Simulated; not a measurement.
# O6VSr2Ni, PBE: a self-consistent calculation at fixed positions

Program: an electronic-structure code (development build), plane waves with its own PAW datasets. The cell is a known structure type with other elements put in, at an estimated volume. It was generated, and needn't be a real material.

## Input

Lengths are in Å, energies in eV and positions fractional. Keys for the starting density, mixing and convergence are left out.

```yaml
crystal:
  lattice:
    - [0.0, 5.543665, 0.0]
    - [5.543665, 0.0, 0.0]
    - [2.771832, 2.771832, -3.946984]
  atoms:
    - { symbol: O, position: [0.227, 0.289, 0.0] }
    - { symbol: O, position: [0.289, 0.773, 0.0] }
    - { symbol: O, position: [0.773, 0.711, 0.0] }
    - { symbol: O, position: [0.711, 0.227, 0.0] }
    - { symbol: O, position: [0.255, 0.255, 0.49] }
    - { symbol: O, position: [0.745, 0.745, 0.51] }
    - { symbol: V, position: [0.5, 0.5, 0.0] }
    - { symbol: Sr, position: [0.75, 0.25, 0.5] }
    - { symbol: Sr, position: [0.25, 0.75, 0.5] }
    - { symbol: Ni, position: [0.0, 0.0, 0.0] }
kpoints:
  mp_grid: { grid: [4, 4, 5], shift: [0.5, 0.5, 0.5] }
magnetization:
  spin_polarized: false
scf:
  occupations: { method: fermi_dirac }
  lower_state_search: "off"
hamiltonian:
  pseudopotentials: { kind: paw }
  xc: pbe
basis:
  ecutwfc: 420
```

## Result

- Free energy: -19252.2755 eV per cell, -1925.2276 eV per atom (its zero depends on the PAW datasets)
- Energy extrapolated to zero smearing: -19252.2269 eV per cell
- Valence electrons: 87
- k-points at the start of the run: 40
- Spin: not polarised

Electrons near each atom are the smooth valence density's integral over a sphere (radii in Å: O 0.95, V 1.40, Sr 1.40, Ni 1.38). The spheres may overlap, only waves up to 11 Å⁻¹ are summed, and the values aren't ionic charges.

| Atom | Electrons |
|---|---|
| O 1 | 5.64 |
| O 2 | 5.64 |
| O 3 | 5.64 |
| O 4 | 5.64 |
| O 5 | 5.64 |
| O 6 | 5.64 |
| V 7 | 13.39 |
| Sr 8 | 8.05 |
| Sr 9 | 8.05 |
| Ni 10 | 17.84 |

Long-wave Fourier components of the smooth valence density, as its integral over the cell times exp(-iG·r), in electrons:

| h k l | d, Å | Re | Im |
|---|---|---|---|
| 0 1 1 | 4.537 | 3.91 | 0.00 |
| 1 0 1 | 4.537 | 3.91 | 0.00 |
| 0 1 0 | 4.537 | 3.91 | 0.00 |
| 1 0 0 | 4.537 | 3.91 | 0.00 |
| 0 0 1 | 3.947 | 22.5 | 0.00 |
| 1 -1 0 | 3.920 | 21.8 | 0.00 |
| 1 1 1 | 3.920 | 21.8 | 0.00 |
| 1 1 2 | 2.781 | 19.9 | 0.00 |
| 1 -1 1 | 2.781 | 19.9 | 0.00 |
| 1 -1 -1 | 2.781 | 19.9 | 0.00 |
| 1 1 0 | 2.781 | 19.9 | 0.00 |
| 0 2 1 | 2.772 | 21.8 | 0.00 |
| 2 0 1 | 2.772 | 21.8 | 0.00 |
| 0 1 2 | 2.377 | 5.09 | 0.00 |

This state isn't known to be the ground state.
